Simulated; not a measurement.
# H4O4Pb4Br4, r2SCAN: a self-consistent calculation at fixed positions

Program: an electronic-structure code (development build), plane waves with its own PAW datasets. The cell is disordered. It was generated, and needn't be a real material.

## Input

Lengths are in Å, energies in eV and positions fractional. Keys for the starting density, mixing and convergence are left out.

```yaml
crystal:
  lattice:
    - [7.041403, 1.79447, 0.394696]
    - [0.340419, 8.282022, -1.435195]
    - [0.007453, -0.566866, 6.048186]
  atoms:
    - { symbol: H, position: [0.154858, 0.55882, 0.209275] }
    - { symbol: H, position: [0.634057, 0.24032, 0.186661] }
    - { symbol: H, position: [0.719996, 0.344304, 0.94636] }
    - { symbol: H, position: [0.691523, 0.634132, 0.592543] }
    - { symbol: O, position: [0.574151, 0.99959, 0.240383] }
    - { symbol: O, position: [0.788511, 0.35643, 0.576077] }
    - { symbol: O, position: [0.792646, 0.088339, 0.89617] }
    - { symbol: O, position: [0.017976, 0.123131, 0.611704] }
    - { symbol: Pb, position: [0.053398, 0.276636, 0.097081] }
    - { symbol: Pb, position: [0.883792, 0.821647, 0.465521] }
    - { symbol: Pb, position: [0.40831, 0.338909, 0.754775] }
    - { symbol: Pb, position: [0.405221, 0.92134, 0.719696] }
    - { symbol: Br, position: [0.455413, 0.536165, 0.368703] }
    - { symbol: Br, position: [0.033942, 0.683411, 0.907974] }
    - { symbol: Br, position: [0.239436, 0.91385, 0.224815] }
    - { symbol: Br, position: [0.628718, 0.649065, 0.99027] }
kpoints:
  mp_grid: { grid: [3, 3, 3], shift: [0.5, 0.0, 0.5] }
magnetization:
  spin_polarized: false
scf:
  occupations: { method: fermi_dirac, width: 0.0213 }
  lower_state_search: "off"
hamiltonian:
  pseudopotentials: { kind: paw }
  xc: r2scan
basis:
  ecutwfc: 500
```

## Result

- Free energy: -61171.5321 eV per cell, -3823.2208 eV per atom (its zero depends on the PAW datasets)
- Energy extrapolated to zero smearing: -61171.5213 eV per cell
- Valence electrons: 112
- k-points at the start of the run: 14
- Spin: not polarised

Electrons near each atom are the smooth valence density's integral over a sphere (radii in Å: H 0.66, O 0.95, Pb 1.40, Br 1.40). The spheres may overlap, only waves up to 11 Å⁻¹ are summed, and the values aren't ionic charges.

| Atom | Electrons |
|---|---|
| H 1 | 0.51 |
| H 2 | 0.36 |
| H 3 | 0.42 |
| H 4 | 0.46 |
| O 5 | 5.27 |
| O 6 | 5.23 |
| O 7 | 5.26 |
| O 8 | 5.25 |
| Pb 9 | 11.68 |
| Pb 10 | 11.69 |
| Pb 11 | 11.68 |
| Pb 12 | 11.72 |
| Br 13 | 5.93 |
| Br 14 | 6.00 |
| Br 15 | 5.95 |
| Br 16 | 5.93 |

Long-wave Fourier components of the smooth valence density, as its integral over the cell times exp(-iG·r), in electrons:

| h k l | d, Å | Re | Im |
|---|---|---|---|
| 0 1 0 | 7.767 | 10.2 | -2.80 |
| 1 0 0 | 6.958 | -0.32 | 1.10 |
| 1 1 0 | 6.149 | -0.62 | -4.14 |
| 0 0 1 | 5.827 | -0.17 | 10.5 |
| 0 1 -1 | 5.455 | -11.5 | -8.73 |
| 1 0 1 | 4.734 | 3.16 | -14.7 |
| 1 -1 0 | 4.564 | 5.91 | 3.54 |
| 1 1 -1 | 4.519 | -2.75 | -7.99 |
| 1 0 -1 | 4.240 | -0.66 | 3.05 |
| 0 1 1 | 4.136 | 2.06 | -7.62 |
| 1 -1 1 | 4.098 | 0.07 | 10.2 |
| 1 1 1 | 3.989 | -8.64 | -1.92 |
| 1 2 0 | 3.910 | -12.9 | -11.4 |
| 0 2 0 | 3.883 | -5.75 | 15.4 |

This state isn't known to be the ground state.
